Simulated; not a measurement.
# Bi2Na6, PBE: a self-consistent calculation at fixed positions

Program: an electronic-structure code (development build), plane waves with its own PAW datasets. The cell is strained, with displaced atoms. It was generated, and needn't be a real material.

## Input

Lengths are in Å, energies in eV and positions fractional. Keys for the starting density, mixing and convergence are left out.

```yaml
crystal:
  lattice:
    - [5.576331, -0.011013, -0.012731]
    - [-2.797704, 4.831876, -0.018079]
    - [-0.022562, -0.050022, 9.917241]
  atoms:
    - { symbol: Bi, position: [0.322462, 0.625035, 0.225321] }
    - { symbol: Bi, position: [0.682941, 0.366176, 0.7729] }
    - { symbol: Na, position: [0.005773, 0.025836, 0.236185] }
    - { symbol: Na, position: [0.993806, 0.007614, 0.734499] }
    - { symbol: Na, position: [0.346783, 0.685921, 0.582794] }
    - { symbol: Na, position: [0.647193, 0.33007, 0.095439] }
    - { symbol: Na, position: [0.338405, 0.646283, 0.922286] }
    - { symbol: Na, position: [0.657032, 0.343748, 0.41183] }
kpoints:
  mp_grid: { grid: [4, 4, 2], shift: [0.0, 0.0, 0.5] }
magnetization:
  spin_polarized: false
scf:
  occupations: { method: fermi_dirac }
  lower_state_search: "off"
hamiltonian:
  pseudopotentials: { kind: paw }
  xc: pbe
basis:
  ecutwfc: 420
```

## Result

- Free energy: -33714.2919 eV per cell, -4214.2865 eV per atom (its zero depends on the PAW datasets)
- Energy extrapolated to zero smearing: -33714.2817 eV per cell
- Valence electrons: 84
- k-points at the start of the run: 16
- Spin: not polarised

Electrons near each atom are the smooth valence density's integral over a sphere (radii in Å: Bi 1.40, Na 1.40). The spheres may overlap, only waves up to 11 Å⁻¹ are summed, and the values aren't ionic charges.

| Atom | Electrons |
|---|---|
| Bi 1 | 12.92 |
| Bi 2 | 12.89 |
| Na 3 | 8.28 |
| Na 4 | 8.25 |
| Na 5 | 8.19 |
| Na 6 | 8.25 |
| Na 7 | 8.25 |
| Na 8 | 8.19 |

Long-wave Fourier components of the smooth valence density, as its integral over the cell times exp(-iG·r), in electrons:

| h k l | d, Å | Re | Im |
|---|---|---|---|
| 0 0 1 | 9.917 | 4.07 | -1.04 |
| 0 0 2 | 4.958 | -23.3 | -3.65 |
| 1 -1 0 | 4.837 | -6.17 | 1.63 |
| 0 1 0 | 4.826 | -16.4 | -1.99 |
| 1 0 0 | 4.820 | -11.8 | -0.11 |
| 0 1 -1 | 4.357 | -4.82 | -2.04 |
| 1 0 -1 | 4.351 | 5.96 | -1.87 |
| 1 -1 1 | 4.349 | 6.21 | 0.25 |
| 1 -1 -1 | 4.345 | -6.64 | 1.95 |
| 0 1 1 | 4.322 | -1.64 | 0.28 |
| 1 0 1 | 4.320 | -8.74 | 0.26 |
| 0 1 -2 | 3.476 | -12.5 | 7.15 |
| 1 0 -2 | 3.472 | -8.88 | -0.26 |
| 1 -1 2 | 3.464 | -8.14 | -1.54 |

This state isn't known to be the ground state.
